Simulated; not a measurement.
# Tm4Hg4, r2SCAN: a self-consistent calculation at fixed positions

Program: an electronic-structure code (development build), plane waves with its own PAW datasets. The cell is strained, with displaced atoms. It was generated, and needn't be a real material.

## Input

Lengths are in Å, energies in eV and positions fractional. Keys for the starting density, mixing and convergence are left out.

```yaml
crystal:
  lattice:
    - [3.752518, -0.081428, -3.585922]
    - [-0.029201, 7.152497, 0.133654]
    - [3.647149, 0.052226, 3.480553]
  atoms:
    - { symbol: Tm, position: [0.00848, 0.243772, 0.487049], spin: 2.0 }
    - { symbol: Tm, position: [0.008973, 0.74144, 0.520471], spin: -2.0 }
    - { symbol: Tm, position: [0.515396, 0.261031, 0.002027], spin: 2.0 }
    - { symbol: Tm, position: [0.505228, 0.748581, 0.996394], spin: -2.0 }
    - { symbol: Hg, position: [0.007259, 0.003549, 0.004343] }
    - { symbol: Hg, position: [0.981716, 0.495573, 0.018541] }
    - { symbol: Hg, position: [0.495034, 0.997012, 0.493678] }
    - { symbol: Hg, position: [0.512011, 0.501919, 0.481812] }
kpoints:
  mp_grid: { grid: [4, 3, 4], shift: [0.5, 0.5, 0.0] }
magnetization:
  spin_polarized: true
scf:
  occupations: { method: gaussian, width: 0.1962 }
hamiltonian:
  pseudopotentials: { kind: paw }
  xc: r2scan
basis:
  ecutwfc: 500
```

## Result

- Free energy: -107007.4334 eV per cell, -13375.9292 eV per atom (its zero depends on the PAW datasets)
- Energy extrapolated to zero smearing: -107007.3068 eV per cell
- Valence electrons: 172
- k-points at the start of the run: 24
- Spin: collinear
- Total spin moment of the cell: about 0.1 μB

Electrons near each atom are the smooth valence density's integral over a sphere (radii in Å: Tm 1.40, Hg 1.40). The spheres may overlap, only waves up to 11 Å⁻¹ are summed, and the values aren't ionic charges. The spin moments are the program's own, from other spheres that don't overlap.

| Atom | Electrons | Spin moment, μB |
|---|---|---|
| Tm 1 | 20.81 | 1.50 |
| Tm 2 | 20.80 | -1.50 |
| Tm 3 | 20.82 | 1.50 |
| Tm 4 | 20.80 | -1.50 |
| Hg 5 | 18.79 | 0.00 |
| Hg 6 | 18.81 | 0.00 |
| Hg 7 | 18.78 | 0.00 |
| Hg 8 | 18.81 | 0.00 |

Long-wave Fourier components of the smooth valence density, as the integral over the cell of the density times exp(-iG·r), in electrons:

| h k l | d, Å | Re | Im |
|---|---|---|---|
| 0 1 0 | 7.149 | -1.95 | -0.32 |
| 1 0 0 | 5.183 | -0.03 | 2.31 |
| 0 0 1 | 5.035 | 0.22 | -3.87 |
| 1 -1 0 | 4.262 | -0.03 | -2.89 |
| 0 1 1 | 4.159 | -5.69 | 1.25 |
| 1 1 0 | 4.133 | 2.46 | -5.62 |
| 0 1 -1 | 4.075 | 3.34 | -3.43 |
| 1 0 1 | 3.699 | -11.3 | 5.34 |
| 0 2 0 | 3.574 | -11.4 | -0.77 |
| 1 0 -1 | 3.530 | -12.1 | 3.65 |
| 1 -1 1 | 3.295 | 3.38 | -0.73 |
| 1 1 1 | 3.275 | -0.45 | -0.95 |
| 1 -1 -1 | 3.213 | -1.83 | -0.44 |
| 1 1 -1 | 3.119 | 5.94 | -1.23 |

This state isn't known to be the ground state. An open f shell has many self-consistent states, and a run often ends in a higher one.
